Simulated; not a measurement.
# Pb2V4O8, revPBE: a self-consistent calculation at fixed positions

Program: an electronic-structure code (development build), plane waves with its own PAW datasets. The cell is a known structure type with other elements put in, at an estimated volume, with no exact symmetry. It was generated, and needn't be a real material.

## Input

Lengths are in Å, energies in eV and positions fractional. Keys for the starting density, mixing and convergence are left out.

```yaml
crystal:
  lattice:
    - [2.73451516, 0.0, 4.37007202]
    - [0.0, 8.20711602, 0.0]
    - [-2.42137184, 0.0, 4.37007202]
  atoms:
    - { symbol: Pb, position: [0.0599, 0.25, 0.9703] }
    - { symbol: Pb, position: [0.947, 0.7501, 0.027] }
    - { symbol: V, position: [0.3488, 0.0535, 0.3639] }
    - { symbol: V, position: [0.6585, 0.9486, 0.7095] }
    - { symbol: V, position: [0.6576, 0.5523, 0.7098] }
    - { symbol: V, position: [0.3478, 0.4476, 0.364] }
    - { symbol: O, position: [0.3684, 0.0607, 0.0031] }
    - { symbol: O, position: [0.3668, 0.4426, 0.9999] }
    - { symbol: O, position: [0.0042, 0.9985, 0.6711] }
    - { symbol: O, position: [0.001, 0.5028, 0.6714] }
    - { symbol: O, position: [0.6349, 0.8408, 0.3663] }
    - { symbol: O, position: [0.6399, 0.5608, 0.3643] }
    - { symbol: O, position: [0.6242, 0.7523, 0.8641] }
    - { symbol: O, position: [0.3868, 0.2494, 0.4838] }
kpoints:
  mp_grid: { grid: [4, 3, 4], shift: [0.5, 0.0, 0.0] }
magnetization:
  spin_polarized: false
scf:
  occupations: { method: fermi_dirac }
  lower_state_search: "off"
hamiltonian:
  pseudopotentials: { kind: paw }
  xc: revpbe
basis:
  ecutwfc: 420
```

## Result

- Free energy: -40045.1545 eV per cell, -2860.3682 eV per atom (its zero depends on the PAW datasets)
- Energy extrapolated to zero smearing: -40044.9470 eV per cell
- Valence electrons: 128
- k-points at the start of the run: 24
- Spin: not polarised

Electrons near each atom are the smooth valence density's integral over a sphere (radii in Å: Pb 1.40, V 1.40, O 0.95). The spheres may overlap, only waves up to 11 Å⁻¹ are summed, and the values aren't ionic charges.

| Atom | Electrons |
|---|---|
| Pb 1 | 12.05 |
| Pb 2 | 12.54 |
| V 3 | 13.80 |
| V 4 | 13.99 |
| V 5 | 14.41 |
| V 6 | 14.29 |
| O 7 | 5.87 |
| O 8 | 5.87 |
| O 9 | 5.85 |
| O 10 | 5.86 |
| O 11 | 5.83 |
| O 12 | 5.86 |
| O 13 | 5.88 |
| O 14 | 5.88 |

Long-wave Fourier components of the smooth valence density, as its integral over the cell times exp(-iG·r), in electrons:

| h k l | d, Å | Re | Im |
|---|---|---|---|
| 0 1 0 | 8.207 | -2.15 | 2.89 |
| 1 0 0 | 4.510 | -15.4 | 0.36 |
| 0 0 1 | 4.371 | -2.03 | 9.25 |
| 1 0 1 | 4.370 | -1.74 | 9.39 |
| 0 2 0 | 4.104 | 21.2 | 0.80 |
| 1 1 0 | 3.952 | -30.1 | -2.26 |
| 1 -1 0 | 3.952 | 32.2 | -0.61 |
| 0 1 1 | 3.858 | -6.33 | 4.67 |
| 0 1 -1 | 3.858 | 8.70 | 1.82 |
| 1 1 1 | 3.857 | 6.81 | -2.18 |
| 1 -1 1 | 3.857 | -10.7 | 2.71 |
| 1 2 0 | 3.035 | -19.8 | -4.06 |
| 1 -2 0 | 3.035 | -17.9 | -2.74 |
| 0 2 1 | 2.992 | -23.0 | 5.99 |

This state isn't known to be the ground state.
